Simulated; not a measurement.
# Ni2Cl4, a composed functional: a self-consistent calculation at fixed positions

Program: an electronic-structure code (development build), plane waves with its own PAW datasets. The cell is a known structure type with other elements put in, at an estimated volume. It was generated, and needn't be a real material.

## Input

Lengths are in Å, energies in eV and positions fractional. Keys for the starting density, mixing and convergence are left out.

```yaml
crystal:
  lattice:
    - [3.663577, 0.0, 0.0]
    - [0.0, 3.663577, 0.0]
    - [0.0, 0.0, 10.564963]
  atoms:
    - { symbol: Ni, position: [0.0, 0.0, 0.0], spin: 2.0 }
    - { symbol: Ni, position: [0.5, 0.5, 0.5], spin: 2.0 }
    - { symbol: Cl, position: [0.0, 0.5, 0.125], spin: 0.0 }
    - { symbol: Cl, position: [0.0, 0.5, 0.625], spin: 0.0 }
    - { symbol: Cl, position: [0.5, 0.0, 0.375], spin: 0.0 }
    - { symbol: Cl, position: [0.5, 0.0, 0.875], spin: 0.0 }
kpoints:
  mp_grid: { grid: [3, 3, 1], shift: [0, 0, 0] }
magnetization:
  spin_polarized: true
scf:
  occupations: { method: fermi_dirac, width: 0.0418 }
hamiltonian:
  pseudopotentials: { kind: paw }
  xc: { preset: r2scan0, exx: 0.178 }
basis:
  ecutwfc: 500
```

## Result

The hybrid ran on the mesh above. Its free energy and density were then corrected to a 5×5×2 mesh, by adding the change that an r2SCAN run showed between the two meshes.

- Free energy: -16026.7760 eV per cell, -2671.1293 eV per atom (its zero depends on the PAW datasets)
- Valence electrons: 64
- Spin: collinear
- Total spin moment of the cell: about 4.0 μB

Electrons near each atom are the smooth valence density's integral over a sphere (radii in Å: Ni 1.38, Cl 1.28). The spheres may overlap, only waves up to 11 Å⁻¹ are summed, and the values aren't ionic charges. The spin moments are the program's own, from other spheres that don't overlap.

| Atom | Electrons | Spin moment, μB |
|---|---|---|
| Ni 1 | 17.36 | 1.74 |
| Ni 2 | 17.36 | 1.74 |
| Cl 3 | 6.30 | 0.07 |
| Cl 4 | 6.30 | 0.08 |
| Cl 5 | 6.30 | 0.07 |
| Cl 6 | 6.30 | 0.08 |

Long-wave Fourier components of the smooth valence density, as the integral over the cell of the density times exp(-iG·r), in electrons:

| h k l | d, Å | Re | Im |
|---|---|---|---|
| 0 0 2 | 5.282 | 32.0 | 0.00 |
| 0 0 3 | 3.522 | 0.00 | 0.04 |
| 0 1 1 | 3.461 | 28.3 | -0.07 |
| 0 1 -1 | 3.461 | 28.3 | -0.07 |
| 1 0 1 | 3.461 | 28.3 | 0.00 |
| 1 0 -1 | 3.461 | 28.3 | 0.00 |
| 0 1 2 | 3.010 | 0.04 | 14.2 |
| 0 1 -2 | 3.010 | -0.04 | -14.2 |
| 1 0 2 | 3.010 | 0.00 | -14.2 |
| 1 0 -2 | 3.010 | 0.00 | 14.2 |
| 0 0 4 | 2.641 | 13.9 | 0.00 |
| 1 1 0 | 2.591 | 14.0 | -0.08 |
| 1 -1 0 | 2.591 | 14.0 | 0.08 |
| 0 1 3 | 2.539 | 24.7 | -0.03 |

This state isn't known to be the ground state. The atoms' spin moments are those before the correction to the finer mesh.
